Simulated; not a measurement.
# P6Sr, PBE: a self-consistent calculation at fixed positions

Program: an electronic-structure code (development build), plane waves with its own PAW datasets. The cell is a crystal's, with a point defect. It was generated, and needn't be a real material.

## Input

Lengths are in Å, energies in eV and positions fractional. Keys for the starting density, mixing and convergence are left out.

```yaml
crystal:
  lattice:
    - [4.415621, 3.62797, 0.05583]
    - [4.319173, -3.506232, -0.03256]
    - [2.136861, -0.033344, -5.074471]
  atoms:
    - { symbol: P, position: [0.989992, 0.032575, 0.689849] }
    - { symbol: P, position: [0.989853, 0.015108, 0.316269] }
    - { symbol: Sr, position: [0.664127, 0.668921, 0.113923] }
    - { symbol: P, position: [0.387377, 0.892443, 0.665783] }
    - { symbol: P, position: [0.120443, 0.609235, 0.332415] }
    - { symbol: P, position: [0.606236, 0.108569, 0.346155] }
    - { symbol: P, position: [0.874372, 0.419004, 0.676251] }
kpoints:
  mp_grid: { grid: [4, 4, 4], shift: [0.0, 0.5, 0.5] }
magnetization:
  spin_polarized: false
scf:
  occupations: { method: fermi_dirac }
  lower_state_search: "off"
hamiltonian:
  pseudopotentials: { kind: paw }
  xc: pbe
basis:
  ecutwfc: 420
```

## Result

- Free energy: -8079.4116 eV per cell, -1154.2017 eV per atom (its zero depends on the PAW datasets)
- Energy extrapolated to zero smearing: -8079.3540 eV per cell
- Valence electrons: 40
- k-points at the start of the run: 32
- Spin: not polarised

Electrons near each atom are the smooth valence density's integral over a sphere (radii in Å: P 1.39, Sr 1.40). The spheres may overlap, only waves up to 11 Å⁻¹ are summed, and the values aren't ionic charges.

| Atom | Electrons |
|---|---|
| P 1 | 5.06 |
| P 2 | 5.01 |
| Sr 3 | 8.10 |
| P 4 | 4.73 |
| P 5 | 4.70 |
| P 6 | 4.93 |
| P 7 | 4.79 |

Long-wave Fourier components of the smooth valence density, as its integral over the cell times exp(-iG·r), in electrons:

| h k l | d, Å | Re | Im |
|---|---|---|---|
| 1 0 0 | 5.434 | 2.94 | 6.84 |
| 0 1 0 | 5.249 | 3.01 | 5.83 |
| 0 0 1 | 5.079 | -4.19 | -4.45 |
| 0 1 1 | 4.271 | -1.08 | 6.21 |
| 1 0 1 | 4.259 | -1.16 | 6.17 |
| 1 1 0 | 4.028 | 0.24 | -5.65 |
| 1 1 1 | 3.995 | 2.88 | -2.45 |
| 1 -1 0 | 3.565 | 0.72 | 0.60 |
| 1 0 -1 | 3.331 | -5.85 | 1.46 |
| 0 1 -1 | 3.239 | -6.44 | 2.00 |
| 1 -1 -1 | 2.953 | 5.17 | 3.02 |
| 1 -1 1 | 2.885 | 5.83 | -2.88 |
| 2 0 0 | 2.717 | 1.55 | -3.18 |
| 1 1 -1 | 2.691 | -4.54 | -3.85 |

This state isn't known to be the ground state.
